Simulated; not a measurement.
# Li2P, Hartree-Fock: a self-consistent calculation at fixed positions

Program: an electronic-structure code (development build), plane waves with its own PAW datasets. The cell is a known structure type with other elements put in, then strained and with its atoms displaced. It was generated, and needn't be a real material.

## Input

Lengths are in Å, energies in eV and positions fractional. Keys for the starting density, mixing and convergence are left out.

```yaml
crystal:
  lattice:
    - [0.001304, 2.898914, 2.892807]
    - [2.87209, 0.038103, 2.856009]
    - [2.889285, 2.879311, 0.020907]
  atoms:
    - { symbol: Li, position: [0.254695, 0.326528, 0.138313] }
    - { symbol: Li, position: [0.756916, 0.71211, 0.801869] }
    - { symbol: P, position: [0.005793, 0.97252, 0.946639] }
kpoints:
  mp_grid: { grid: [3, 3, 3], shift: [0, 0, 0] }
magnetization:
  spin_polarized: false
scf:
  occupations: { method: fermi_dirac }
hamiltonian:
  pseudopotentials: { kind: paw }
  xc: hf
basis:
  ecutwfc: 420
```

## Result

The hybrid ran on the mesh above. Its free energy and density were then corrected to a 5×6×5 mesh, by adding the change that a PBE run showed between the two meshes.

- Free energy: -1148.3799 eV per cell, -382.7933 eV per atom (its zero depends on the PAW datasets)
- Valence electrons: 11
- k-points at the start of the run: 14
- Spin: not polarised

Electrons near each atom are the smooth valence density's integral over a sphere (radii in Å: Li 1.40, P 1.39). The spheres may overlap, only waves up to 11 Å⁻¹ are summed, and the values aren't ionic charges.

| Atom | Electrons |
|---|---|
| Li 1 | 3.13 |
| Li 2 | 3.07 |
| P 3 | 4.40 |

Long-wave Fourier components of the smooth valence density, as its integral over the cell times exp(-iG·r), in electrons:

| h k l | d, Å | Re | Im |
|---|---|---|---|
| 1 1 1 | 3.339 | 1.31 | 1.02 |
| 1 0 0 | 3.337 | 2.26 | -0.08 |
| 0 0 1 | 3.306 | 4.03 | 1.10 |
| 0 1 0 | 3.280 | 0.64 | 0.55 |
| 0 1 1 | 2.880 | -2.21 | 0.54 |
| 1 0 1 | 2.870 | -1.58 | 0.00 |
| 1 1 0 | 2.864 | -1.79 | 0.78 |
| 2 1 1 | 2.048 | 3.28 | 0.15 |
| 1 1 2 | 2.039 | 2.59 | 0.82 |
| 1 0 -1 | 2.036 | 3.04 | -0.76 |
| 1 -1 0 | 2.026 | 2.91 | 0.17 |
| 1 2 1 | 2.025 | 2.95 | -0.20 |
| 0 1 -1 | 2.007 | 2.09 | -0.58 |
| 2 1 2 | 1.742 | 1.71 | 0.33 |

A later search on this cell and these settings reached a state 72 meV per atom lower, so the state above isn't the ground state.
